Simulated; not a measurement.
# NiRh2Se4, PBE: a self-consistent calculation at fixed positions

Program: an electronic-structure code (development build), plane waves with its own PAW datasets. The cell matches entry 1008058 of the Crystallography Open Database, at 1.032 times its volume per atom.

## Input

Lengths are in Å, energies in eV and positions fractional. Keys for the starting density, mixing and convergence are left out.

```yaml
crystal:
  lattice:
    - [0.0, 3.688048, 0.0]
    - [6.349151, 0.0, 0.0]
    - [-2.960394, 1.844024, -5.475687]
  atoms:
    - { symbol: Ni, position: [0.0, 0.0, 0.0] }
    - { symbol: Rh, position: [0.266, 0.712, 0.468] }
    - { symbol: Rh, position: [0.734, 0.288, 0.532] }
    - { symbol: Se, position: [0.366, 0.981, 0.268] }
    - { symbol: Se, position: [0.634, 0.019, 0.732] }
    - { symbol: Se, position: [0.882, 0.455, 0.236] }
    - { symbol: Se, position: [0.118, 0.545, 0.764] }
kpoints:
  mp_grid: { grid: [5, 3, 4], shift: [0.5, 0.5, 0.5] }
magnetization:
  spin_polarized: false
scf:
  occupations: { method: fermi_dirac }
  lower_state_search: "off"
hamiltonian:
  pseudopotentials: { kind: paw }
  xc: pbe
basis:
  ecutwfc: 420
```

## Result

- Free energy: -40524.1907 eV per cell, -5789.1701 eV per atom (its zero depends on the PAW datasets)
- Energy extrapolated to zero smearing: -40524.1178 eV per cell
- Valence electrons: 116
- k-points at the start of the run: 30
- Spin: not polarised

Electrons near each atom are the smooth valence density's integral over a sphere (radii in Å: Ni 1.38, Rh 1.40, Se 1.40). The spheres may overlap, only waves up to 11 Å⁻¹ are summed, and the values aren't ionic charges.

| Atom | Electrons |
|---|---|
| Ni 1 | 17.60 |
| Rh 2 | 16.39 |
| Rh 3 | 16.39 |
| Se 4 | 15.06 |
| Se 5 | 15.06 |
| Se 6 | 15.13 |
| Se 7 | 15.13 |

Long-wave Fourier components of the smooth valence density, as its integral over the cell times exp(-iG·r), in electrons:

| h k l | d, Å | Re | Im |
|---|---|---|---|
| 0 1 0 | 5.585 | 10.4 | 0.00 |
| 0 0 1 | 5.476 | -13.0 | 0.00 |
| 0 1 -1 | 5.399 | 16.4 | 0.00 |
| 1 0 0 | 3.495 | 13.7 | 0.00 |
| 1 0 1 | 3.495 | 13.7 | 0.00 |
| 0 1 1 | 3.219 | 15.7 | 0.00 |
| 1 1 0 | 3.188 | 11.6 | 0.00 |
| 1 -1 1 | 3.188 | 11.6 | 0.00 |
| 0 2 -1 | 3.172 | 17.4 | 0.00 |
| 0 1 -2 | 3.112 | 18.6 | 0.00 |
| 0 2 0 | 2.793 | 32.8 | 0.00 |
| 1 1 1 | 2.779 | -39.6 | 0.00 |
| 1 -1 0 | 2.779 | -39.6 | 0.00 |
| 0 0 2 | 2.738 | -8.72 | 0.00 |

This state isn't known to be the ground state.
